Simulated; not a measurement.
# F6KTlCs2, PBE: a self-consistent calculation at fixed positions

Program: an electronic-structure code (development build), plane waves with its own PAW datasets. The cell is disordered. It was generated, and needn't be a real material.

## Input

Lengths are in Å, energies in eV and positions fractional. Keys for the starting density, mixing and convergence are left out.

```yaml
crystal:
  lattice:
    - [6.462799, -0.067632, 0.393425]
    - [-0.05102, 5.827353, -0.047247]
    - [-0.003917, 0.479856, 5.765825]
  atoms:
    - { symbol: F, position: [0.613489, 0.567854, 0.715307] }
    - { symbol: F, position: [0.215807, 0.84286, 0.971996] }
    - { symbol: F, position: [0.399219, 0.672948, 0.093575] }
    - { symbol: F, position: [0.7247, 0.307271, 0.06393] }
    - { symbol: F, position: [0.448784, 0.756858, 0.363157] }
    - { symbol: F, position: [0.551094, 0.966175, 0.161814] }
    - { symbol: K, position: [0.246528, 0.250995, 0.125216] }
    - { symbol: Tl, position: [0.886927, 0.876045, 0.116155] }
    - { symbol: Cs, position: [0.623454, 0.084529, 0.648219] }
    - { symbol: Cs, position: [0.053241, 0.598451, 0.609859] }
kpoints:
  mp_grid: { grid: [3, 3, 3], shift: [0.0, 0.5, 0.5] }
magnetization:
  spin_polarized: false
scf:
  occupations: { method: methfessel_paxton, width: 0.0493 }
  lower_state_search: "off"
hamiltonian:
  pseudopotentials: { kind: paw }
  xc: pbe
basis:
  ecutwfc: 420
```

## Result

- Free energy: -29167.5531 eV per cell, -2916.7553 eV per atom (its zero depends on the PAW datasets)
- Energy extrapolated to zero smearing: -29167.5540 eV per cell
- Valence electrons: 82
- k-points at the start of the run: 14
- Spin: not polarised

Electrons near each atom are the smooth valence density's integral over a sphere (radii in Å: F 0.96, K 1.40, Tl 1.40, Cs 1.40). The spheres may overlap, only waves up to 11 Å⁻¹ are summed, and the values aren't ionic charges.

| Atom | Electrons |
|---|---|
| F 1 | 6.61 |
| F 2 | 6.68 |
| F 3 | 6.60 |
| F 4 | 6.59 |
| F 5 | 6.59 |
| F 6 | 6.68 |
| K 7 | 7.85 |
| Tl 8 | 11.26 |
| Cs 9 | 6.71 |
| Cs 10 | 6.70 |

Long-wave Fourier components of the smooth valence density, as its integral over the cell times exp(-iG·r), in electrons:

| h k l | d, Å | Re | Im |
|---|---|---|---|
| 1 0 0 | 6.462 | -13.1 | 3.00 |
| 0 1 0 | 5.810 | 6.55 | 16.6 |
| 0 0 1 | 5.759 | 20.4 | -12.3 |
| 1 0 1 | 4.435 | -2.93 | 0.55 |
| 1 -1 0 | 4.373 | -6.63 | 4.91 |
| 1 1 0 | 4.269 | 6.17 | 0.67 |
| 0 1 1 | 4.255 | 11.6 | -11.8 |
| 1 0 -1 | 4.175 | 6.56 | -6.37 |
| 0 1 -1 | 3.943 | 5.58 | 10.9 |
| 1 1 1 | 3.599 | 9.81 | 4.18 |
| 1 -1 -1 | 3.510 | -7.52 | -2.19 |
| 1 -1 1 | 3.456 | 13.7 | -5.28 |
| 1 1 -1 | 3.282 | 8.31 | -2.20 |
| 2 0 0 | 3.231 | -0.59 | -3.15 |

This state isn't known to be the ground state.
